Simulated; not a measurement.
# Co4Dy2, PBE: a self-consistent calculation at fixed positions

Program: an electronic-structure code (development build), plane waves with its own PAW datasets. The cell is strained, with displaced atoms. It was generated, and needn't be a real material.

## Input

Lengths are in Å, energies in eV and positions fractional. Keys for the starting density, mixing and convergence are left out.

```yaml
crystal:
  lattice:
    - [0.046944, 3.54935, 3.453001]
    - [3.581647, -0.087796, 3.587741]
    - [3.466307, 3.568749, 0.027544]
  atoms:
    - { symbol: Co, position: [0.647707, 0.636966, 0.614765] }
    - { symbol: Co, position: [0.094257, 0.640237, 0.634489] }
    - { symbol: Co, position: [0.621971, 0.610832, 0.133577] }
    - { symbol: Co, position: [0.646959, 0.125891, 0.624557] }
    - { symbol: Dy, position: [0.983468, 0.01502, 0.980018] }
    - { symbol: Dy, position: [0.262555, 0.221757, 0.239011] }
kpoints:
  mp_grid: { grid: [5, 4, 5], shift: [0.0, 0.5, 0.5] }
magnetization:
  spin_polarized: false
scf:
  occupations: { method: fermi_dirac }
  lower_state_search: "off"
hamiltonian:
  pseudopotentials: { kind: paw }
  xc: pbe
basis:
  ecutwfc: 420
```

## Result

- Free energy: -41708.7326 eV per cell, -6951.4554 eV per atom (its zero depends on the PAW datasets)
- Energy extrapolated to zero smearing: -41707.9461 eV per cell
- Valence electrons: 108
- k-points at the start of the run: 50
- Spin: not polarised

Electrons near each atom are the smooth valence density's integral over a sphere (radii in Å: Co 1.39, Dy 1.40). The spheres may overlap, only waves up to 11 Å⁻¹ are summed, and the values aren't ionic charges.

| Atom | Electrons |
|---|---|
| Co 1 | 16.89 |
| Co 2 | 16.91 |
| Co 3 | 16.87 |
| Co 4 | 16.91 |
| Dy 5 | 18.15 |
| Dy 6 | 18.15 |

Long-wave Fourier components of the smooth valence density, as its integral over the cell times exp(-iG·r), in electrons:

| h k l | d, Å | Re | Im |
|---|---|---|---|
| 0 1 0 | 4.213 | -1.45 | 4.47 |
| 1 1 1 | 4.079 | -6.68 | -4.25 |
| 0 0 1 | 4.032 | -4.72 | 6.35 |
| 1 0 0 | 4.003 | -1.76 | 11.3 |
| 1 0 1 | 3.601 | -4.66 | 3.43 |
| 1 1 0 | 3.503 | -0.77 | -1.05 |
| 0 1 1 | 3.497 | -2.27 | -2.82 |
| 0 1 -1 | 2.549 | 21.8 | -4.77 |
| 1 2 1 | 2.534 | 21.7 | 9.43 |
| 1 -1 0 | 2.532 | 22.0 | -3.95 |
| 1 1 2 | 2.486 | 20.9 | 4.56 |
| 2 1 1 | 2.475 | 21.5 | 1.94 |
| 1 0 -1 | 2.420 | 21.0 | -9.21 |
| 1 -1 1 | 2.199 | 21.4 | -20.8 |

This state isn't known to be the ground state.
